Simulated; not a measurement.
# Cr4Sr2As4, PBEsol: a self-consistent calculation at fixed positions

Program: an electronic-structure code (development build), plane waves with its own PAW datasets. The cell is a known structure type with other elements put in, at an estimated volume. It was generated, and needn't be a real material.

## Input

Lengths are in Å, energies in eV and positions fractional. Keys for the starting density, mixing and convergence are left out.

```yaml
crystal:
  lattice:
    - [1.922713, 3.330234, 0.0]
    - [-1.922713, 3.330234, 0.0]
    - [0.0, 0.0, 16.493925]
  atoms:
    - { symbol: Cr, position: [0.33333, 0.33334, 0.1736] }
    - { symbol: Cr, position: [0.66667, 0.66666, 0.6736] }
    - { symbol: Cr, position: [0.33333, 0.33334, 0.3264] }
    - { symbol: Cr, position: [0.66667, 0.66666, 0.8264] }
    - { symbol: Sr, position: [0.0, 0.0, 0.0] }
    - { symbol: Sr, position: [0.0, 0.0, 0.5] }
    - { symbol: As, position: [0.33333, 0.33334, 0.60916] }
    - { symbol: As, position: [0.66667, 0.66666, 0.10916] }
    - { symbol: As, position: [0.33333, 0.33334, 0.89084] }
    - { symbol: As, position: [0.66667, 0.66666, 0.39084] }
kpoints:
  mp_grid: { grid: [5, 5, 2], shift: [0.0, 0.0, 0.5] }
magnetization:
  spin_polarized: false
scf:
  occupations: { method: fermi_dirac }
  lower_state_search: "off"
hamiltonian:
  pseudopotentials: { kind: paw }
  xc: pbesol
basis:
  ecutwfc: 420
```

## Result

- Free energy: -39630.1406 eV per cell, -3963.0141 eV per atom (its zero depends on the PAW datasets)
- Energy extrapolated to zero smearing: -39629.9238 eV per cell
- Valence electrons: 136
- k-points at the start of the run: 5
- Spin: not polarised

Electrons near each atom are the smooth valence density's integral over a sphere (radii in Å: Cr 1.40, Sr 1.40, As 1.40). The spheres may overlap, only waves up to 11 Å⁻¹ are summed, and the values aren't ionic charges.

| Atom | Electrons |
|---|---|
| Cr 1 | 13.22 |
| Cr 2 | 13.22 |
| Cr 3 | 13.22 |
| Cr 4 | 13.22 |
| Sr 5 | 8.29 |
| Sr 6 | 8.29 |
| As 7 | 14.35 |
| As 8 | 14.35 |
| As 9 | 14.35 |
| As 10 | 14.35 |

Long-wave Fourier components of the smooth valence density, as the integral over the cell of the density times exp(-iG·r), in electrons:

| h k l | d, Å | Re | Im |
|---|---|---|---|
| 0 0 2 | 8.247 | -1.41 | 0.00 |
| 0 0 4 | 4.123 | -46.5 | 0.00 |
| 0 1 0 | 3.330 | -31.0 | 0.00 |
| 1 0 0 | 3.330 | -31.0 | 0.00 |
| 1 1 0 | 3.330 | -31.0 | 0.00 |
| 0 1 1 | 3.264 | -6.91 | 0.00 |
| 0 1 -1 | 3.264 | 6.91 | 0.00 |
| 1 0 1 | 3.264 | -6.91 | 0.00 |
| 1 0 -1 | 3.264 | 6.91 | 0.00 |
| 1 1 1 | 3.264 | 6.91 | 0.00 |
| 1 1 -1 | 3.264 | -6.91 | 0.00 |
| 0 1 2 | 3.088 | 16.4 | 0.00 |
| 0 1 -2 | 3.088 | 16.4 | 0.00 |
| 1 0 2 | 3.088 | 16.4 | 0.00 |

This state isn't known to be the ground state. Spin polarisation was switched off, and a magnetic state may lie much lower.
